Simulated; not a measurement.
# LaBAl2Ru2, HSE06: a self-consistent calculation at fixed positions

Program: an electronic-structure code (development build), plane waves with its own PAW datasets. The cell matches entry 4315144 of the Crystallography Open Database, at 1.020 times its volume per atom.

## Input

Lengths are in Å, energies in eV and positions fractional. Keys for the starting density, mixing and convergence are left out.

```yaml
crystal:
  lattice:
    - [4.237713, 0.0, 0.0]
    - [0.0, 4.237713, 0.0]
    - [0.0, 0.0, 5.697889]
  atoms:
    - { symbol: La, position: [0.0, 0.0, 0.5], spin: 0.0 }
    - { symbol: B, position: [0.0, 0.0, 0.0], spin: 0.0 }
    - { symbol: Al, position: [0.5, 0.5, 0.2537], spin: 0.0 }
    - { symbol: Al, position: [0.5, 0.5, 0.7463], spin: 0.0 }
    - { symbol: Ru, position: [0.0, 0.5, 0.0], spin: 2.0 }
    - { symbol: Ru, position: [0.5, 0.0, 0.0], spin: 2.0 }
kpoints:
  mp_grid: { grid: [3, 3, 2], shift: [0, 0, 0] }
magnetization:
  spin_polarized: true
scf:
  occupations: { method: fermi_dirac }
hamiltonian:
  pseudopotentials: { kind: paw }
  xc: hse06
basis:
  ecutwfc: 420
```

## Result

The hybrid ran on the mesh above. Its free energy and density were then corrected to a 4×4×3 mesh, by adding the change that a PBE run showed between the two meshes.

- Free energy: -19251.5671 eV per cell, -3208.5945 eV per atom (its zero depends on the PAW datasets)
- Valence electrons: 52
- k-points at the start of the run: 6
- Spin: collinear, with every site's spin moment under 0.01 μB

Electrons near each atom are the smooth valence density's integral over a sphere (radii in Å: La 1.40, B 1.15, Al 1.40, Ru 1.40). The spheres may overlap, only waves up to 11 Å⁻¹ are summed, and the values aren't ionic charges.

| Atom | Electrons |
|---|---|
| La 1 | 8.15 |
| B 2 | 3.06 |
| Al 3 | 2.35 |
| Al 4 | 2.35 |
| Ru 5 | 15.45 |
| Ru 6 | 15.45 |

Long-wave Fourier components of the smooth valence density, as its integral over the cell times exp(-iG·r), in electrons:

| h k l | d, Å | Re | Im |
|---|---|---|---|
| 0 0 1 | 5.698 | 22.0 | 0.00 |
| 0 1 0 | 4.238 | 5.62 | 0.00 |
| 1 0 0 | 4.238 | 5.62 | 0.00 |
| 0 1 1 | 3.400 | -3.18 | 0.00 |
| 0 1 -1 | 3.400 | -3.18 | 0.00 |
| 1 0 1 | 3.400 | -3.18 | 0.00 |
| 1 0 -1 | 3.400 | -3.18 | 0.00 |
| 1 1 0 | 2.997 | -13.1 | 0.00 |
| 1 -1 0 | 2.997 | -13.1 | 0.00 |
| 0 0 2 | 2.849 | 22.2 | 0.00 |
| 1 1 1 | 2.652 | -19.1 | 0.00 |
| 1 1 -1 | 2.652 | -19.1 | 0.00 |
| 1 -1 1 | 2.652 | -19.1 | 0.00 |
| 1 -1 -1 | 2.652 | -19.1 | 0.00 |

This state isn't known to be the ground state.
